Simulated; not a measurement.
# Pb2Ga6N2, a composed functional: a self-consistent calculation at fixed positions

Program: an electronic-structure code (development build), plane waves with its own PAW datasets. The cell is a crystal's, with a point defect. It was generated, and needn't be a real material.

## Input

Lengths are in Å, energies in eV and positions fractional. Keys for the starting density, mixing and convergence are left out.

```yaml
crystal:
  lattice:
    - [4.52957, 0.088649, -4.474649]
    - [0.062739, 4.510052, -0.025911]
    - [4.495029, 0.036828, 4.440108]
  atoms:
    - { symbol: Pb, position: [0.99831, 0.484668, 0.495705] }
    - { symbol: Pb, position: [0.48074, 0.487404, 0.00221] }
    - { symbol: Ga, position: [0.991705, 0.994031, 0.020648] }
    - { symbol: "N", position: [0.509676, 0.998761, 0.490557] }
    - { symbol: Ga, position: [0.242572, 0.528786, 0.740882] }
    - { symbol: Ga, position: [0.751389, 0.517025, 0.254838] }
    - { symbol: "N", position: [0.995961, 0.026935, 0.487758] }
    - { symbol: Ga, position: [0.496064, 0.005592, 0.010567] }
    - { symbol: Ga, position: [0.235967, 0.493334, 0.255472] }
    - { symbol: Ga, position: [0.747474, 0.511747, 0.734078] }
kpoints:
  mp_grid: { grid: [3, 4, 3], shift: [0.0, 0.5, 0.0] }
magnetization:
  spin_polarized: false
scf:
  occupations: { method: cold, width: 0.218 }
  lower_state_search: "off"
hamiltonian:
  pseudopotentials: { kind: paw }
  xc: { exchange: rpbe, correlation: vwn5 }
total_charge: -1
basis:
  ecutwfc: 420
```

## Result

- Free energy: -47725.0110 eV per cell, -4772.5011 eV per atom (its zero depends on the PAW datasets)
- Energy extrapolated to zero smearing: -47725.0189 eV per cell
- Valence electrons: 117
- k-points at the start of the run: 18
- Spin: not polarised

Electrons near each atom are the smooth valence density's integral over a sphere (radii in Å: Pb 1.40, Ga 1.40, N 1.02). The spheres may overlap, only waves up to 11 Å⁻¹ are summed, and the values aren't ionic charges.

| Atom | Electrons |
|---|---|
| Pb 1 | 13.24 |
| Pb 2 | 13.26 |
| Ga 3 | 11.83 |
| N 4 | 4.32 |
| Ga 5 | 12.58 |
| Ga 6 | 12.53 |
| N 7 | 4.66 |
| Ga 8 | 12.65 |
| Ga 9 | 12.81 |
| Ga 10 | 12.50 |

Long-wave Fourier components of the smooth valence density, as its integral over the cell times exp(-iG·r), in electrons:

| h k l | d, Å | Re | Im |
|---|---|---|---|
| 1 0 0 | 6.365 | 1.58 | -0.52 |
| 0 0 1 | 6.317 | 11.4 | -3.50 |
| 1 0 1 | 4.511 | -20.5 | -3.45 |
| 0 1 0 | 4.508 | -33.0 | 1.02 |
| 1 0 -1 | 4.457 | -20.6 | -0.23 |
| 1 1 0 | 3.728 | -1.91 | 1.43 |
| 0 1 1 | 3.690 | 12.2 | -1.36 |
| 0 1 -1 | 3.650 | 16.0 | 2.52 |
| 1 -1 0 | 3.632 | -0.85 | 1.49 |
| 1 1 1 | 3.234 | 16.0 | 6.56 |
| 1 1 -1 | 3.188 | 15.6 | 1.57 |
| 2 0 0 | 3.182 | 4.24 | 0.61 |
| 0 0 2 | 3.159 | 4.25 | -4.17 |
| 1 -1 -1 | 3.152 | 15.5 | 0.99 |

This state isn't known to be the ground state.
